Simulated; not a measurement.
# Ga6Lu2In2Li2O4, a composed functional: a self-consistent calculation at fixed positions

Program: an electronic-structure code (development build), plane waves with its own PAW datasets. The cell is a stack of two films. It was generated, and needn't be a real material.

## Input

Lengths are in Å, energies in eV and positions fractional. Keys for the starting density, mixing and convergence are left out.

```yaml
crystal:
  lattice:
    - [4.231691, 0.002624, -0.128128]
    - [-0.002624, -4.360522, -0.00059]
    - [-0.40879, 0.001883, 14.03638]
  atoms:
    - { symbol: Ga, position: [0.284045, 0.737205, 0.072877] }
    - { symbol: Ga, position: [0.281185, 0.742044, 0.365303] }
    - { symbol: Ga, position: [0.799784, 0.201897, 0.074895] }
    - { symbol: Ga, position: [0.793453, 0.230863, 0.363465] }
    - { symbol: Ga, position: [0.288717, 0.233244, 0.226364] }
    - { symbol: Ga, position: [0.288871, 0.250206, 0.512809] }
    - { symbol: Lu, position: [0.800697, 0.741801, 0.215114] }
    - { symbol: Lu, position: [0.789693, 0.732631, 0.513939] }
    - { symbol: In, position: [0.835492, 0.416387, 0.884278] }
    - { symbol: In, position: [0.820383, 0.930348, 0.695539] }
    - { symbol: Li, position: [0.33125, 0.936294, 0.883831] }
    - { symbol: Li, position: [0.33627, 0.416955, 0.700839] }
    - { symbol: O, position: [0.848906, 0.424406, 0.693828] }
    - { symbol: O, position: [0.342953, 0.420025, 0.881118] }
    - { symbol: O, position: [0.833758, 0.919878, 0.882126] }
    - { symbol: O, position: [0.344787, 0.924914, 0.702229] }
kpoints:
  mp_grid: { grid: [4, 4, 2], shift: [0.5, 0.5, 0.5] }
magnetization:
  spin_polarized: false
scf:
  occupations: { method: methfessel_paxton, width: 0.1826 }
  lower_state_search: "off"
hamiltonian:
  pseudopotentials: { kind: paw }
  xc: { exchange: b88, correlation: lyp }
basis:
  ecutwfc: 420
```

## Result

- Free energy: -66186.0334 eV per cell, -4136.6271 eV per atom (its zero depends on the PAW datasets)
- Energy extrapolated to zero smearing: -66186.0301 eV per cell
- Valence electrons: 184
- k-points at the start of the run: 16
- Spin: not polarised

Electrons near each atom are the smooth valence density's integral over a sphere (radii in Å: Ga 1.40, Lu 1.40, In 1.40, Li 1.40, O 0.95). The spheres may overlap, only waves up to 11 Å⁻¹ are summed, and the values aren't ionic charges.

| Atom | Electrons |
|---|---|
| Ga 1 | 11.84 |
| Ga 2 | 12.05 |
| Ga 3 | 11.93 |
| Ga 4 | 12.03 |
| Ga 5 | 12.02 |
| Ga 6 | 11.95 |
| Lu 7 | 23.01 |
| Lu 8 | 22.94 |
| In 9 | 11.56 |
| In 10 | 11.71 |
| Li 11 | 3.03 |
| Li 12 | 3.06 |
| O 13 | 5.63 |
| O 14 | 5.64 |
| O 15 | 5.63 |
| O 16 | 5.64 |

Long-wave Fourier components of the smooth valence density, as its integral over the cell times exp(-iG·r), in electrons:

| h k l | d, Å | Re | Im |
|---|---|---|---|
| 0 0 1 | 14.018 | -12.4 | -19.6 |
| 0 0 2 | 7.009 | -4.28 | -4.78 |
| 0 0 3 | 4.673 | -20.6 | 6.86 |
| 0 1 0 | 4.361 | 1.47 | 18.8 |
| 1 0 0 | 4.226 | 14.5 | 30.6 |
| 0 1 -1 | 4.164 | -11.2 | -10.3 |
| 0 1 1 | 4.163 | 5.32 | -9.64 |
| 1 0 -1 | 4.114 | 2.90 | -4.77 |
| 1 0 1 | 3.982 | -2.01 | -3.83 |
| 1 0 -2 | 3.718 | -7.14 | -1.31 |
| 0 1 -2 | 3.703 | -18.7 | 9.00 |
| 0 1 2 | 3.702 | 5.35 | -10.8 |
| 1 0 2 | 3.528 | 3.14 | -3.63 |
| 0 0 4 | 3.504 | 7.34 | 10.2 |

This state isn't known to be the ground state.
